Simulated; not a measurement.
# OsF2, a composed functional: a self-consistent calculation at fixed positions

Program: an electronic-structure code (development build), plane waves with its own PAW datasets. The cell is a known structure type with other elements put in, then strained and with its atoms displaced. It was generated, and needn't be a real material.

## Input

Lengths are in Å, energies in eV and positions fractional. Keys for the starting density, mixing and convergence are left out.

```yaml
crystal:
  lattice:
    - [2.995454, -0.010471, 0.101723]
    - [-1.506795, 2.606698, -0.098252]
    - [0.139591, -0.075093, 4.140609]
  atoms:
    - { symbol: Os, position: [0.994969, 0.022948, 0.013109] }
    - { symbol: F, position: [0.319441, 0.643367, 0.269307] }
    - { symbol: F, position: [0.705024, 0.358812, 0.738294] }
kpoints:
  mp_grid: { grid: [4, 4, 3], shift: [0, 0, 0] }
magnetization:
  spin_polarized: false
scf:
  occupations: { method: fermi_dirac }
hamiltonian:
  pseudopotentials: { kind: paw }
  xc: { exchange: pbesol, correlation: pbesol, exx: { coeff: 0.26 } }
basis:
  ecutwfc: 420
```

## Result

The hybrid ran on the mesh above. Its free energy and density were then corrected to a 7×7×4 mesh, by adding the change that a PBEsol run showed between the two meshes.

- Free energy: -12888.4736 eV per cell, -4296.1579 eV per atom (its zero depends on the PAW datasets)
- Valence electrons: 30
- k-points at the start of the run: 26
- Spin: not polarised

Electrons near each atom are the smooth valence density's integral over a sphere (radii in Å: Os 1.40, F 0.96). The spheres may overlap, only waves up to 11 Å⁻¹ are summed, and the values aren't ionic charges.

| Atom | Electrons |
|---|---|
| Os 1 | 15.32 |
| F 2 | 6.87 |
| F 3 | 6.81 |

Long-wave Fourier components of the smooth valence density, as its integral over the cell times exp(-iG·r), in electrons:

| h k l | d, Å | Re | Im |
|---|---|---|---|
| 0 0 1 | 4.131 | 10.4 | -0.92 |
| 0 1 0 | 2.600 | 1.53 | -1.09 |
| 1 -1 0 | 2.598 | 2.62 | 1.74 |
| 1 0 0 | 2.587 | 4.29 | 0.53 |
| 1 -1 1 | 2.279 | 14.6 | -0.16 |
| 0 1 -1 | 2.237 | 0.12 | -0.52 |
| 1 0 1 | 2.233 | -1.52 | 0.48 |
| 0 1 1 | 2.166 | 12.9 | -1.54 |
| 1 0 -1 | 2.154 | 14.1 | 0.23 |
| 1 -1 -1 | 2.127 | -1.15 | 1.82 |
| 0 0 2 | 2.066 | -2.43 | -0.55 |
| 1 -1 2 | 1.681 | 5.55 | -0.23 |
| 1 0 2 | 1.647 | 6.69 | -0.86 |
| 0 1 -2 | 1.647 | 8.27 | 0.27 |

This state isn't known to be the ground state.
